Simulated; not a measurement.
# SbNa, a composed functional: a self-consistent calculation at fixed positions

Program: an electronic-structure code (development build), plane waves with its own PAW datasets. The cell is a known structure type with other elements put in, at an estimated volume. It was generated, and needn't be a real material.

## Input

Lengths are in Å, energies in eV and positions fractional. Keys for the starting density, mixing and convergence are left out.

```yaml
crystal:
  lattice:
    - [0.0, 3.06876, 3.06876]
    - [3.06876, 0.0, 3.06876]
    - [3.06876, 3.06876, 0.0]
  atoms:
    - { symbol: Sb, position: [0.0, 0.0, 0.0] }
    - { symbol: Na, position: [0.5, 0.5, 0.5] }
kpoints:
  mp_grid: { grid: [5, 5, 5], shift: [0.0, 0.0, 0.0] }
magnetization:
  spin_polarized: false
scf:
  occupations: { method: fermi_dirac, width: 0.0211 }
  lower_state_search: "off"
hamiltonian:
  pseudopotentials: { kind: paw }
  xc: { exchange: { rpbe: 0.8, slater: 0.2 }, correlation: lyp }
basis:
  ecutwfc: 420
```

## Result

- Free energy: -7929.0765 eV per cell, -3964.5383 eV per atom (its zero depends on the PAW datasets)
- Energy extrapolated to zero smearing: -7929.0723 eV per cell
- Valence electrons: 24
- k-points at the start of the run: 10
- Spin: not polarised

Electrons near each atom are the smooth valence density's integral over a sphere (radii in Å: Sb 1.40, Na 1.40). The spheres may overlap, only waves up to 11 Å⁻¹ are summed, and the values aren't ionic charges.

| Atom | Electrons |
|---|---|
| Sb 1 | 12.99 |
| Na 2 | 8.37 |

Long-wave Fourier components of the smooth valence density, as its integral over the cell times exp(-iG·r), in electrons:

| h k l | d, Å | Re | Im |
|---|---|---|---|
| 0 1 0 | 3.543 | 2.96 | 0.00 |
| 1 0 0 | 3.543 | 2.96 | 0.00 |
| 1 1 1 | 3.543 | 2.96 | 0.00 |
| 0 0 1 | 3.543 | 2.96 | 0.00 |
| 0 1 1 | 3.069 | 15.7 | 0.00 |
| 1 0 1 | 3.069 | 15.7 | 0.00 |
| 1 1 0 | 3.069 | 15.7 | 0.00 |
| 1 1 2 | 2.170 | 12.1 | 0.00 |
| 1 -1 0 | 2.170 | 12.1 | 0.00 |
| 0 1 -1 | 2.170 | 12.1 | 0.00 |
| 1 0 -1 | 2.170 | 12.1 | 0.00 |
| 1 2 1 | 2.170 | 12.1 | 0.00 |
| 2 1 1 | 2.170 | 12.1 | 0.00 |
| 0 1 2 | 1.851 | 0.30 | 0.00 |

This state isn't known to be the ground state.
